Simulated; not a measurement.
# Mn2As2, PBE: a self-consistent calculation at fixed positions

Program: an electronic-structure code (development build), plane waves with its own PAW datasets. The cell is a known structure type with other elements put in, at an estimated volume. It was generated, and needn't be a real material.

## Input

Lengths are in Å, energies in eV and positions fractional. Keys for the starting density, mixing and convergence are left out.

```yaml
crystal:
  lattice:
    - [2.55595006, 2.55595006, 0.0]
    - [-2.55595006, 2.55595006, 0.0]
    - [0.0, 0.0, 5.11190012]
  atoms:
    - { symbol: Mn, position: [0.0, 0.0, 0.0], spin: 4.5 }
    - { symbol: Mn, position: [0.5, 0.5, 0.5], spin: -4.5 }
    - { symbol: As, position: [0.0, 0.0, 0.5] }
    - { symbol: As, position: [0.5, 0.5, 0.0] }
kpoints:
  mp_grid: { grid: [5, 5, 4], shift: [0.0, 0.0, 0.5] }
magnetization:
  spin_polarized: true
scf:
  occupations: { method: gaussian, width: 0.013 }
hamiltonian:
  pseudopotentials: { kind: paw }
  xc: pbe
basis:
  ecutwfc: 420
```

## Result

- Free energy: -17510.1930 eV per cell, -4377.5483 eV per atom (its zero depends on the PAW datasets)
- Energy extrapolated to zero smearing: -17510.1927 eV per cell
- Valence electrons: 60
- k-points at the start of the run: 12
- Spin: collinear
- Total spin moment of the cell: about 0.0 μB

Electrons near each atom are the smooth valence density's integral over a sphere (radii in Å: Mn 1.40, As 1.40). The spheres may overlap, only waves up to 11 Å⁻¹ are summed, and the values aren't ionic charges. The spin moments are the program's own, from other spheres that don't overlap.

| Atom | Electrons | Spin moment, μB |
|---|---|---|
| Mn 1 | 14.36 | 3.42 |
| Mn 2 | 14.36 | -3.42 |
| As 3 | 14.26 | -0.01 |
| As 4 | 14.26 | 0.01 |

Long-wave Fourier components of the smooth valence density, as its integral over the cell times exp(-iG·r), in electrons:

| h k l | d, Å | Re | Im |
|---|---|---|---|
| 0 1 1 | 2.951 | 0.59 | 0.00 |
| 0 1 -1 | 2.951 | 0.59 | 0.00 |
| 1 0 1 | 2.951 | 0.59 | 0.00 |
| 1 0 -1 | 2.951 | 0.59 | 0.00 |
| 0 0 2 | 2.556 | 36.4 | 0.00 |
| 1 1 0 | 2.556 | 36.4 | 0.00 |
| 1 -1 0 | 2.556 | 36.4 | 0.00 |
| 0 2 0 | 1.807 | 26.3 | 0.00 |
| 1 1 2 | 1.807 | 26.3 | 0.00 |
| 1 1 -2 | 1.807 | 26.3 | 0.00 |
| 1 -1 2 | 1.807 | 26.3 | 0.00 |
| 1 -1 -2 | 1.807 | 26.3 | 0.00 |
| 2 0 0 | 1.807 | 26.3 | 0.00 |
| 0 1 3 | 1.541 | 0.47 | 0.00 |

This state isn't known to be the ground state.
